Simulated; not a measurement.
# Pb2Pt4O8, PBE: a self-consistent calculation at fixed positions

Program: an electronic-structure code (development build), plane waves with its own PAW datasets. The cell is a slab in vacuum. It was generated, and needn't be a real material.

## Input

Lengths are in Å, energies in eV and positions fractional. Keys for the starting density, mixing and convergence are left out.

```yaml
crystal:
  lattice:
    - [5.932368, 0.0, 0.0]
    - [-1.567593, -5.079231, 0.0]
    - [0.0, 0.0, 14.901732]
  atoms:
    - { symbol: Pb, position: [0.92347, 0.126457, 0.02421] }
    - { symbol: Pb, position: [0.258647, 0.748255, 0.134428] }
    - { symbol: Pt, position: [0.818231, 0.245543, 0.264806] }
    - { symbol: Pt, position: [0.604162, 0.43037, 0.074397] }
    - { symbol: Pt, position: [0.824506, 0.759647, 0.263181] }
    - { symbol: Pt, position: [0.301454, 0.255801, 0.268139] }
    - { symbol: O, position: [0.52832, 0.188203, 0.182139] }
    - { symbol: O, position: [0.089855, 0.319993, 0.349704] }
    - { symbol: O, position: [0.154587, 0.870374, 0.266662] }
    - { symbol: O, position: [0.480881, 0.643784, 0.270002] }
    - { symbol: O, position: [0.33741, 0.160527, 0.027475] }
    - { symbol: O, position: [0.844087, 0.700719, 0.137821] }
    - { symbol: O, position: [0.057916, 0.311559, 0.182911] }
    - { symbol: O, position: [0.556719, 0.180923, 0.345264] }
kpoints:
  mp_grid: { grid: [3, 4, 1], shift: [0.5, 0.5, 0.0] }
magnetization:
  spin_polarized: false
scf:
  occupations: { method: fermi_dirac }
  lower_state_search: "off"
hamiltonian:
  pseudopotentials: { kind: paw }
  xc: pbe
basis:
  ecutwfc: 420
```

## Result

- Free energy: -78427.8144 eV per cell, -5601.9867 eV per atom (its zero depends on the PAW datasets)
- Energy extrapolated to zero smearing: -78427.6696 eV per cell
- Valence electrons: 148
- k-points at the start of the run: 6
- Spin: not polarised

Electrons near each atom are the smooth valence density's integral over a sphere (radii in Å: Pb 1.40, Pt 1.40, O 0.95). The spheres may overlap, only waves up to 11 Å⁻¹ are summed, and the values aren't ionic charges.

| Atom | Electrons |
|---|---|
| Pb 1 | 11.80 |
| Pb 2 | 11.96 |
| Pt 3 | 17.77 |
| Pt 4 | 17.29 |
| Pt 5 | 17.54 |
| Pt 6 | 17.82 |
| O 7 | 5.73 |
| O 8 | 5.66 |
| O 9 | 5.77 |
| O 10 | 5.63 |
| O 11 | 5.58 |
| O 12 | 5.73 |
| O 13 | 5.81 |
| O 14 | 5.59 |

Long-wave Fourier components of the smooth valence density, as the integral over the cell of the density times exp(-iG·r), in electrons:

| h k l | d, Å | Re | Im |
|---|---|---|---|
| 0 0 1 | 14.902 | 39.2 | -110 |
| 0 0 2 | 7.451 | -46.0 | -22.5 |
| 1 0 0 | 5.668 | 2.41 | 8.80 |
| 1 0 1 | 5.298 | 2.74 | 1.57 |
| 1 0 -1 | 5.298 | -7.85 | 6.89 |
| 0 1 0 | 5.079 | -3.62 | -28.9 |
| 0 0 3 | 4.967 | 19.6 | 21.4 |
| 0 1 1 | 4.808 | -18.7 | -0.20 |
| 0 1 -1 | 4.808 | 13.3 | -9.23 |
| 1 0 2 | 4.511 | -5.11 | 4.48 |
| 1 0 -2 | 4.511 | -7.15 | -5.56 |
| 1 -1 0 | 4.499 | 14.0 | -12.7 |
| 1 -1 1 | 4.307 | -3.99 | -17.2 |
| 1 -1 -1 | 4.307 | 14.7 | -0.54 |

This state isn't known to be the ground state.
